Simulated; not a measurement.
# NbF6Li2, a composed functional: a self-consistent calculation at fixed positions

Program: an electronic-structure code (development build), plane waves with its own PAW datasets. The cell is strained, with displaced atoms. It was generated, and needn't be a real material.

## Input

Lengths are in Å, energies in eV and positions fractional. Keys for the starting density, mixing and convergence are left out.

```yaml
crystal:
  lattice:
    - [2.475692, 4.340452, 0.016444]
    - [-2.642771, 4.436915, 0.056168]
    - [-0.036954, 0.038998, 4.784161]
  atoms:
    - { symbol: Nb, position: [0.981311, 0.00909, 0.998666] }
    - { symbol: F, position: [0.329854, 0.660025, 0.258785] }
    - { symbol: F, position: [0.004124, 0.339302, 0.260229] }
    - { symbol: F, position: [0.684029, 0.990661, 0.274095] }
    - { symbol: F, position: [0.9931, 0.685963, 0.741656] }
    - { symbol: F, position: [0.67381, 0.340024, 0.722281] }
    - { symbol: F, position: [0.332007, 0.020939, 0.732309] }
    - { symbol: Li, position: [0.322506, 0.3398, 0.510149] }
    - { symbol: Li, position: [0.673835, 0.661473, 0.499032] }
kpoints:
  mp_grid: { grid: [4, 4, 4], shift: [0.0, 0.0, 0.5] }
magnetization:
  spin_polarized: false
scf:
  occupations: { method: cold, width: 0.019 }
  lower_state_search: "off"
hamiltonian:
  pseudopotentials: { kind: paw }
  xc:
    exchange: { pbe: { weight: 1.0, kappa: 0.673, mu: 0.1144 } }
    correlation: { pbe: { weight: 1.0, beta: 0.0456 } }
basis:
  ecutwfc: 420
```

## Result

- Free energy: -9698.2540 eV per cell, -1077.5838 eV per atom (its zero depends on the PAW datasets)
- Energy extrapolated to zero smearing: -9698.2533 eV per cell
- Valence electrons: 61
- k-points at the start of the run: 32
- Spin: not polarised

Electrons near each atom are the smooth valence density's integral over a sphere (radii in Å: Nb 1.40, F 0.96, Li 1.40). The spheres may overlap, only waves up to 11 Å⁻¹ are summed, and the values aren't ionic charges.

| Atom | Electrons |
|---|---|
| Nb 1 | 11.10 |
| F 2 | 6.67 |
| F 3 | 6.67 |
| F 4 | 6.69 |
| F 5 | 6.68 |
| F 6 | 6.69 |
| F 7 | 6.67 |
| Li 8 | 3.43 |
| Li 9 | 3.37 |

Long-wave Fourier components of the smooth valence density, as its integral over the cell times exp(-iG·r), in electrons:

| h k l | d, Å | Re | Im |
|---|---|---|---|
| 0 0 1 | 4.783 | 0.94 | 0.15 |
| 0 1 0 | 4.493 | 6.59 | -0.50 |
| 1 1 0 | 4.386 | 6.30 | 1.34 |
| 1 0 0 | 4.348 | 7.83 | 1.42 |
| 0 1 1 | 3.310 | 9.43 | 1.12 |
| 1 1 1 | 3.259 | 9.22 | 0.06 |
| 0 1 -1 | 3.240 | 7.91 | -0.64 |
| 1 0 -1 | 3.225 | 9.47 | 0.41 |
| 1 0 1 | 3.210 | 9.05 | -0.38 |
| 1 1 -1 | 3.207 | 8.38 | 0.55 |
| 1 2 0 | 2.581 | -8.35 | 1.68 |
| 1 -1 0 | 2.558 | -3.90 | 0.74 |
| 2 1 0 | 2.498 | -5.39 | 2.14 |
| 0 0 2 | 2.392 | -19.2 | -0.72 |

This state isn't known to be the ground state.
